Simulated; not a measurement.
# OsN6K, r2SCAN: a self-consistent calculation at fixed positions

Program: an electronic-structure code (development build), plane waves with its own PAW datasets. The cell is a known structure type with other elements put in, at an estimated volume. It was generated, and needn't be a real material.

## Input

Lengths are in Å, energies in eV and positions fractional. Keys for the starting density, mixing and convergence are left out.

```yaml
crystal:
  lattice:
    - [4.78837, 0.0, 0.0]
    - [-0.598484, 4.750819, 0.0]
    - [-0.598484, -0.678603, 4.70211]
  atoms:
    - { symbol: Os, position: [0.0, 0.0, 0.0] }
    - { symbol: "N", position: [0.717, 0.789, 0.103] }
    - { symbol: "N", position: [0.103, 0.717, 0.789] }
    - { symbol: "N", position: [0.789, 0.103, 0.717] }
    - { symbol: "N", position: [0.283, 0.211, 0.897] }
    - { symbol: "N", position: [0.897, 0.283, 0.211] }
    - { symbol: "N", position: [0.211, 0.897, 0.283] }
    - { symbol: K, position: [0.5, 0.5, 0.5] }
kpoints:
  mp_grid: { grid: [4, 4, 4], shift: [0.0, 0.0, 0.0] }
magnetization:
  spin_polarized: false
scf:
  occupations: { method: fermi_dirac }
  lower_state_search: "off"
hamiltonian:
  pseudopotentials: { kind: paw }
  xc: r2scan
basis:
  ecutwfc: 500
```

## Result

- Free energy: -15226.6673 eV per cell, -1903.3334 eV per atom (its zero depends on the PAW datasets)
- Energy extrapolated to zero smearing: -15226.5502 eV per cell
- Valence electrons: 55
- k-points at the start of the run: 14
- Spin: not polarised

Electrons near each atom are the smooth valence density's integral over a sphere (radii in Å: Os 1.40, N 1.02, K 1.40). The spheres may overlap, only waves up to 11 Å⁻¹ are summed, and the values aren't ionic charges.

| Atom | Electrons |
|---|---|
| Os 1 | 18.16 |
| N 2 | 4.75 |
| N 3 | 4.75 |
| N 4 | 4.75 |
| N 5 | 4.75 |
| N 6 | 4.75 |
| N 7 | 4.75 |
| K 8 | 7.91 |

Long-wave Fourier components of the smooth valence density, as its integral over the cell times exp(-iG·r), in electrons:

| h k l | d, Å | Re | Im |
|---|---|---|---|
| 0 1 0 | 4.702 | 12.3 | 0.00 |
| 1 0 0 | 4.702 | 12.3 | 0.00 |
| 0 0 1 | 4.702 | 12.3 | 0.00 |
| 0 1 -1 | 3.591 | 14.3 | 0.00 |
| 1 0 -1 | 3.591 | 14.3 | 0.00 |
| 1 -1 0 | 3.591 | 14.3 | 0.00 |
| 0 1 1 | 3.110 | 15.8 | 0.00 |
| 1 0 1 | 3.110 | 15.8 | 0.00 |
| 1 1 0 | 3.110 | 15.8 | 0.00 |
| 1 1 -1 | 2.854 | 7.60 | 0.00 |
| 1 -1 1 | 2.854 | 7.60 | 0.00 |
| 1 -1 -1 | 2.854 | 7.60 | 0.00 |
| 1 1 1 | 2.394 | -9.35 | 0.00 |
| 0 2 0 | 2.351 | 2.68 | 0.00 |

This state isn't known to be the ground state.
